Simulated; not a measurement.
# Ge2CaZn2Sn, PBE: a self-consistent calculation at fixed positions

Program: an electronic-structure code (development build), plane waves with its own PAW datasets. The cell is a crystal's, with a point defect. It was generated, and needn't be a real material.

## Input

Lengths are in Å, energies in eV and positions fractional. Keys for the starting density, mixing and convergence are left out.

```yaml
crystal:
  lattice:
    - [-0.054808, 4.827108, 0.066663]
    - [4.726674, -0.054808, -0.174666]
    - [2.561008, 2.300249, -5.859784]
  atoms:
    - { symbol: Ge, position: [0.392384, 0.386419, 0.219432] }
    - { symbol: Ge, position: [0.607229, 0.611448, 0.776109] }
    - { symbol: Ca, position: [0.996032, 0.007124, 0.00091] }
    - { symbol: Zn, position: [0.74694, 0.243319, 0.506048] }
    - { symbol: Zn, position: [0.256401, 0.762941, 0.49405] }
    - { symbol: Sn, position: [0.855079, 0.685412, 0.463052] }
kpoints:
  mp_grid: { grid: [4, 4, 3], shift: [0.5, 0.0, 0.0] }
magnetization:
  spin_polarized: false
scf:
  occupations: { method: fermi_dirac, width: 0.0121 }
  lower_state_search: "off"
hamiltonian:
  pseudopotentials: { kind: paw }
  xc: pbe
basis:
  ecutwfc: 420
```

## Result

- Free energy: -23059.5770 eV per cell, -3843.2628 eV per atom (its zero depends on the PAW datasets)
- Energy extrapolated to zero smearing: -23059.5754 eV per cell
- Valence electrons: 76
- k-points at the start of the run: 24
- Spin: not polarised

Electrons near each atom are the smooth valence density's integral over a sphere (radii in Å: Ge 1.40, Ca 1.40, Zn 1.40, Sn 1.40). The spheres may overlap, only waves up to 11 Å⁻¹ are summed, and the values aren't ionic charges.

| Atom | Electrons |
|---|---|
| Ge 1 | 12.76 |
| Ge 2 | 13.70 |
| Ca 3 | 8.43 |
| Zn 4 | 11.74 |
| Zn 5 | 11.70 |
| Sn 6 | 13.75 |

Long-wave Fourier components of the smooth valence density, as its integral over the cell times exp(-iG·r), in electrons:

| h k l | d, Å | Re | Im |
|---|---|---|---|
| 0 0 1 | 5.792 | -20.4 | -2.76 |
| 1 0 0 | 4.498 | -4.88 | 8.60 |
| 0 1 1 | 4.487 | -4.80 | -9.35 |
| 1 0 1 | 4.411 | -14.8 | -9.80 |
| 0 1 0 | 4.257 | -13.2 | 9.19 |
| 1 -1 0 | 3.409 | 13.2 | -7.83 |
| 1 1 1 | 3.337 | 17.7 | 0.64 |
| 0 1 2 | 3.104 | 8.55 | 5.35 |
| 1 0 -1 | 3.056 | 9.55 | -5.05 |
| 1 -1 -1 | 3.037 | 24.4 | 8.54 |
| 1 0 2 | 2.975 | 17.8 | 8.24 |
| 1 1 2 | 2.935 | 17.4 | -2.24 |
| 0 0 2 | 2.896 | 11.0 | 2.97 |
| 0 1 -1 | 2.883 | 14.7 | -7.95 |

This state isn't known to be the ground state.
